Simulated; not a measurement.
# S4Pd2, r2SCAN: a self-consistent calculation at fixed positions

Program: an electronic-structure code (development build), plane waves with its own PAW datasets. The cell is a known structure type with other elements put in, at an estimated volume. It was generated, and needn't be a real material.

## Input

Lengths are in Å, energies in eV and positions fractional. Keys for the starting density, mixing and convergence are left out.

```yaml
crystal:
  lattice:
    - [3.66402039, 0.0, 0.0]
    - [0.0, 3.66402039, 0.0]
    - [0.0, 0.0, 7.47549804]
  atoms:
    - { symbol: S, position: [0.0, 0.0, 0.0] }
    - { symbol: S, position: [0.5, 0.5, 0.0] }
    - { symbol: S, position: [0.5, 0.0, 0.63] }
    - { symbol: S, position: [0.0, 0.5, 0.37] }
    - { symbol: Pd, position: [0.5, 0.0, 0.27] }
    - { symbol: Pd, position: [0.0, 0.5, 0.73] }
kpoints:
  mp_grid: { grid: [5, 5, 3], shift: [0.5, 0.5, 0.0] }
magnetization:
  spin_polarized: false
scf:
  occupations: { method: cold, width: 0.0103 }
  lower_state_search: "off"
hamiltonian:
  pseudopotentials: { kind: paw }
  xc: r2scan
basis:
  ecutwfc: 500
```

## Result

- Free energy: -17592.1859 eV per cell, -2932.0310 eV per atom (its zero depends on the PAW datasets)
- Energy extrapolated to zero smearing: -17592.1856 eV per cell
- Valence electrons: 60
- k-points at the start of the run: 12
- Spin: not polarised

Electrons near each atom are the smooth valence density's integral over a sphere (radii in Å: S 1.32, Pd 1.40). The spheres may overlap, only waves up to 11 Å⁻¹ are summed, and the values aren't ionic charges.

| Atom | Electrons |
|---|---|
| S 1 | 5.17 |
| S 2 | 5.17 |
| S 3 | 5.09 |
| S 4 | 5.09 |
| Pd 5 | 17.09 |
| Pd 6 | 17.09 |

Long-wave Fourier components of the smooth valence density, as its integral over the cell times exp(-iG·r), in electrons:

| h k l | d, Å | Re | Im |
|---|---|---|---|
| 0 0 1 | 7.476 | -0.97 | 0.00 |
| 0 0 2 | 3.738 | -19.6 | 0.00 |
| 0 1 1 | 3.290 | 0.00 | -20.3 |
| 0 1 -1 | 3.290 | 0.00 | 20.3 |
| 1 0 1 | 3.290 | 0.00 | 20.3 |
| 1 0 -1 | 3.290 | 0.00 | -20.3 |
| 0 1 2 | 2.616 | 0.00 | 1.29 |
| 0 1 -2 | 2.616 | 0.00 | -1.29 |
| 1 0 2 | 2.616 | 0.00 | -1.29 |
| 1 0 -2 | 2.616 | 0.00 | 1.29 |
| 1 1 0 | 2.591 | -20.4 | 0.00 |
| 1 -1 0 | 2.591 | -20.4 | 0.00 |
| 0 0 3 | 2.492 | 13.2 | 0.00 |
| 1 1 1 | 2.448 | 7.91 | 0.00 |

This state isn't known to be the ground state.
